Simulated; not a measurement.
# Lu2Cl2O4H4, LDA: a self-consistent calculation at fixed positions

Program: an electronic-structure code (development build), plane waves with its own PAW datasets. The cell is strained, with displaced atoms. It was generated, and needn't be a real material.

## Input

Lengths are in Å, energies in eV and positions fractional. Keys for the starting density, mixing and convergence are left out.

```yaml
crystal:
  lattice:
    - [6.110373, 0.013124, -0.009327]
    - [0.007456, 3.608581, 0.02483]
    - [-1.675847, 0.041163, 6.381964]
  atoms:
    - { symbol: Lu, position: [0.291438, 0.263163, 0.117104] }
    - { symbol: Lu, position: [0.711828, 0.729831, 0.901788] }
    - { symbol: Cl, position: [0.219138, 0.763031, 0.433869] }
    - { symbol: Cl, position: [0.760086, 0.269792, 0.569423] }
    - { symbol: O, position: [0.113354, 0.746186, 0.906132] }
    - { symbol: O, position: [0.908652, 0.22598, 0.102039] }
    - { symbol: H, position: [0.139711, 0.726718, 0.750531] }
    - { symbol: H, position: [0.862715, 0.263642, 0.227496] }
    - { symbol: O, position: [0.518494, 0.739285, 0.162274] }
    - { symbol: O, position: [0.438452, 0.254662, 0.84496] }
    - { symbol: H, position: [0.655476, 0.700334, 0.310842] }
    - { symbol: H, position: [0.366336, 0.274024, 0.695815] }
kpoints:
  mp_grid: { grid: [3, 5, 3], shift: [0.5, 0.5, 0.0] }
magnetization:
  spin_polarized: false
scf:
  occupations: { method: fermi_dirac, width: 0.0114 }
  lower_state_search: "off"
hamiltonian:
  pseudopotentials: { kind: paw }
  xc: lda
total_charge: 1
basis:
  ecutwfc: 420
```

## Result

- Free energy: -33378.0437 eV per cell, -2781.5036 eV per atom (its zero depends on the PAW datasets)
- Energy extrapolated to zero smearing: -33378.0416 eV per cell
- Valence electrons: 91
- k-points at the start of the run: 23
- Spin: not polarised

Electrons near each atom are the smooth valence density's integral over a sphere (radii in Å: Lu 1.40, Cl 1.28, O 0.95, H 0.66). The spheres may overlap, only waves up to 11 Å⁻¹ are summed, and the values aren't ionic charges.

| Atom | Electrons |
|---|---|
| Lu 1 | 22.93 |
| Lu 2 | 22.73 |
| Cl 3 | 6.05 |
| Cl 4 | 6.05 |
| O 5 | 5.68 |
| O 6 | 5.82 |
| H 7 | 0.78 |
| H 8 | 1.08 |
| O 9 | 5.74 |
| O 10 | 5.81 |
| H 11 | 0.71 |
| H 12 | 1.02 |

Long-wave Fourier components of the smooth valence density, as its integral over the cell times exp(-iG·r), in electrons:

| h k l | d, Å | Re | Im |
|---|---|---|---|
| 0 0 1 | 6.379 | 39.0 | -2.31 |
| 1 0 0 | 5.907 | -11.1 | -1.89 |
| 1 0 -1 | 5.021 | 14.3 | -0.22 |
| 1 0 1 | 3.869 | -26.7 | 0.50 |
| 0 1 0 | 3.608 | -4.37 | -0.13 |
| 0 0 2 | 3.189 | 10.1 | -1.12 |
| 1 0 -2 | 3.165 | 25.4 | 3.48 |
| 0 1 1 | 3.159 | -18.9 | 0.12 |
| 0 1 -1 | 3.122 | 13.9 | 1.98 |
| 1 1 0 | 3.090 | -21.4 | -0.84 |
| 1 -1 0 | 3.069 | 25.2 | -1.29 |
| 2 0 -1 | 2.987 | -22.3 | 2.26 |
| 2 0 0 | 2.954 | -26.7 | 1.56 |
| 1 -1 -1 | 2.936 | 20.3 | 2.37 |

This state isn't known to be the ground state.
